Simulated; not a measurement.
# Ba2F2Zn2Sb2, a composed functional: a self-consistent calculation at fixed positions

Program: an electronic-structure code (development build), plane waves with its own PAW datasets. The cell is disordered. It was generated, and needn't be a real material.

## Input

Lengths are in Å, energies in eV and positions fractional. Keys for the starting density, mixing and convergence are left out.

```yaml
crystal:
  lattice:
    - [5.002879, -1.094782, -0.524662]
    - [-0.798278, 6.505846, -0.617333]
    - [0.310771, -0.423667, 6.132267]
  atoms:
    - { symbol: Ba, position: [0.165409, 0.86142, 0.120345] }
    - { symbol: Ba, position: [0.831451, 0.270965, 0.062691] }
    - { symbol: F, position: [0.359667, 0.294289, 0.848318] }
    - { symbol: F, position: [0.200158, 0.256088, 0.398168] }
    - { symbol: Zn, position: [0.154023, 0.48497, 0.68798] }
    - { symbol: Zn, position: [0.068966, 0.992228, 0.651281] }
    - { symbol: Sb, position: [0.520675, 0.814626, 0.551506] }
    - { symbol: Sb, position: [0.615469, 0.260706, 0.552625] }
kpoints:
  mp_grid: { grid: [4, 3, 3], shift: [0.0, 0.5, 0.5] }
magnetization:
  spin_polarized: false
scf:
  occupations: { method: fermi_dirac, width: 0.1085 }
  lower_state_search: "off"
hamiltonian:
  pseudopotentials: { kind: paw }
  xc: { exchange: r2scan, correlation: pbe }
basis:
  ecutwfc: 500
```

## Result

- Free energy: -33195.2678 eV per cell, -4149.4085 eV per atom (its zero depends on the PAW datasets)
- Energy extrapolated to zero smearing: -33195.1778 eV per cell
- Valence electrons: 88
- k-points at the start of the run: 19
- Spin: not polarised

Electrons near each atom are the smooth valence density's integral over a sphere (radii in Å: Ba 1.40, F 0.96, Zn 1.40, Sb 1.40). The spheres may overlap, only waves up to 11 Å⁻¹ are summed, and the values aren't ionic charges.

| Atom | Electrons |
|---|---|
| Ba 1 | 7.42 |
| Ba 2 | 7.45 |
| F 3 | 6.75 |
| F 4 | 6.75 |
| Zn 5 | 11.26 |
| Zn 6 | 11.20 |
| Sb 7 | 13.15 |
| Sb 8 | 13.19 |

Long-wave Fourier components of the smooth valence density, as its integral over the cell times exp(-iG·r), in electrons:

| h k l | d, Å | Re | Im |
|---|---|---|---|
| 0 1 0 | 6.128 | 5.94 | -16.1 |
| 0 0 1 | 6.039 | -24.3 | 20.8 |
| 1 0 0 | 4.857 | -1.54 | -14.1 |
| 0 1 -1 | 4.778 | -7.28 | 3.83 |
| 1 -1 0 | 4.619 | -2.35 | 2.46 |
| 1 0 -1 | 3.979 | 4.39 | 0.64 |
| 0 1 1 | 3.943 | -1.87 | -2.80 |
| 1 -1 1 | 3.761 | -4.67 | -3.53 |
| 1 0 1 | 3.616 | 16.7 | -0.28 |
| 1 -1 -1 | 3.583 | 2.87 | -9.88 |
| 1 1 0 | 3.312 | 3.07 | 2.00 |
| 1 1 -1 | 3.136 | 12.5 | 3.18 |
| 1 -2 0 | 3.092 | 19.9 | -5.77 |
| 0 2 0 | 3.064 | -12.6 | 18.0 |

This state isn't known to be the ground state.
